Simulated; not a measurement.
# S2Pr2F2, HSE06: a self-consistent calculation at fixed positions

Program: an electronic-structure code (development build), plane waves with its own PAW datasets. The cell matches entry 1525876 of the Crystallography Open Database, at 1.010 times its volume per atom.

## Input

Lengths are in Å, energies in eV and positions fractional. Keys for the starting density, mixing and convergence are left out.

```yaml
crystal:
  lattice:
    - [3.970381, 0.0, 0.0]
    - [0.0, 3.970381, 0.0]
    - [0.0, 0.0, 6.946186]
  atoms:
    - { symbol: S, position: [0.25, 0.25, 0.6485] }
    - { symbol: S, position: [0.75, 0.75, 0.3515] }
    - { symbol: Pr, position: [0.25, 0.25, 0.231] }
    - { symbol: Pr, position: [0.75, 0.75, 0.769] }
    - { symbol: F, position: [0.75, 0.25, 0.0] }
    - { symbol: F, position: [0.25, 0.75, 0.0] }
kpoints:
  mp_grid: { grid: [3, 3, 2], shift: [0, 0, 0] }
magnetization:
  spin_polarized: false
scf:
  occupations: { method: fermi_dirac, width: 0.1426 }
hamiltonian:
  pseudopotentials: { kind: paw }
  xc: hse06
basis:
  ecutwfc: 420
```

## Result

The hybrid ran on the mesh above. Its free energy and density were then corrected to a 5×5×3 mesh, by adding the change that a PBE run showed between the two meshes.

- Free energy: -17307.1986 eV per cell, -2884.5331 eV per atom (its zero depends on the PAW datasets)
- Valence electrons: 52
- Spin: not polarised

Electrons near each atom are the smooth valence density's integral over a sphere (radii in Å: S 1.32, Pr 1.40, F 0.96). The spheres may overlap, only waves up to 11 Å⁻¹ are summed, and the values aren't ionic charges.

| Atom | Electrons |
|---|---|
| S 1 | 5.45 |
| S 2 | 5.45 |
| Pr 3 | 10.24 |
| Pr 4 | 10.24 |
| F 5 | 6.76 |
| F 6 | 6.76 |

Long-wave Fourier components of the smooth valence density, as its integral over the cell times exp(-iG·r), in electrons:

| h k l | d, Å | Re | Im |
|---|---|---|---|
| 0 0 1 | 6.946 | 9.67 | 0.00 |
| 0 0 2 | 3.473 | -3.21 | 0.00 |
| 0 1 1 | 3.447 | -7.73 | 0.00 |
| 0 1 -1 | 3.447 | 7.73 | 0.00 |
| 1 0 1 | 3.447 | -7.73 | 0.00 |
| 1 0 -1 | 3.447 | 7.73 | 0.00 |
| 1 1 0 | 2.808 | -4.23 | 0.00 |
| 1 -1 0 | 2.808 | 4.23 | 0.00 |
| 0 1 2 | 2.614 | -5.98 | 0.00 |
| 0 1 -2 | 2.614 | 5.98 | 0.00 |
| 1 0 2 | 2.614 | -5.98 | 0.00 |
| 1 0 -2 | 2.614 | 5.98 | 0.00 |
| 1 1 1 | 2.603 | 11.5 | 0.00 |
| 1 1 -1 | 2.603 | 11.5 | 0.00 |

This state isn't known to be the ground state.
